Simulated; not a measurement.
# Al2O2Be2, r2SCAN: a self-consistent calculation at fixed positions

Program: an electronic-structure code (development build), plane waves with its own PAW datasets. The cell is a known structure type with other elements put in, at an estimated volume, with no exact symmetry. It was generated, and needn't be a real material.

## Input

Lengths are in Å, energies in eV and positions fractional. Keys for the starting density, mixing and convergence are left out.

```yaml
crystal:
  lattice:
    - [3.17882774, 0.02131244, 0.01580761]
    - [0.02125354, 3.16318263, 0.0244112]
    - [0.03349418, 0.05186428, 6.8676388]
  atoms:
    - { symbol: Al, position: [0.055139, 0.53743, 0.078808] }
    - { symbol: Al, position: [0.473831, 0.039469, 0.907358] }
    - { symbol: O, position: [0.026243, 0.954665, 0.898278] }
    - { symbol: O, position: [0.507382, 0.484382, 0.057992] }
    - { symbol: Be, position: [0.916791, 0.964895, 0.300034] }
    - { symbol: Be, position: [0.516798, 0.47265, 0.693415] }
kpoints:
  mp_grid: { grid: [6, 6, 3], shift: [0.5, 0.0, 0.5] }
magnetization:
  spin_polarized: false
scf:
  occupations: { method: fermi_dirac }
  lower_state_search: "off"
hamiltonian:
  pseudopotentials: { kind: paw }
  xc: r2scan
basis:
  ecutwfc: 500
```

## Result

- Free energy: -2395.6751 eV per cell, -399.2792 eV per atom (its zero depends on the PAW datasets)
- Energy extrapolated to zero smearing: -2395.6333 eV per cell
- Valence electrons: 22
- k-points at the start of the run: 54
- Spin: not polarised

Electrons near each atom are the smooth valence density's integral over a sphere (radii in Å: Al 1.40, O 0.95, Be 1.31). The spheres may overlap, only waves up to 11 Å⁻¹ are summed, and the values aren't ionic charges.

| Atom | Electrons |
|---|---|
| Al 1 | 5.80 |
| Al 2 | 6.03 |
| O 3 | 6.17 |
| O 4 | 6.22 |
| Be 5 | 1.64 |
| Be 6 | 1.70 |

Long-wave Fourier components of the smooth valence density, as its integral over the cell times exp(-iG·r), in electrons:

| h k l | d, Å | Re | Im |
|---|---|---|---|
| 0 0 1 | 6.867 | 12.5 | 1.49 |
| 0 0 2 | 3.433 | 4.29 | 1.41 |
| 1 0 0 | 3.179 | -0.15 | -0.65 |
| 0 1 0 | 3.163 | -0.14 | 0.83 |
| 1 0 1 | 2.895 | 0.06 | 1.82 |
| 0 1 1 | 2.889 | -1.18 | 4.47 |
| 1 0 -1 | 2.874 | -1.15 | -3.35 |
| 0 1 -1 | 2.856 | -0.18 | -3.24 |
| 0 1 2 | 2.344 | -2.96 | 6.08 |
| 1 0 2 | 2.344 | -1.01 | 5.70 |
| 1 0 -2 | 2.321 | -2.43 | -5.97 |
| 0 1 -2 | 2.309 | -0.62 | -5.74 |
| 0 0 3 | 2.289 | 0.39 | 0.20 |
| 1 1 0 | 2.257 | 7.55 | 0.85 |

This state isn't known to be the ground state.
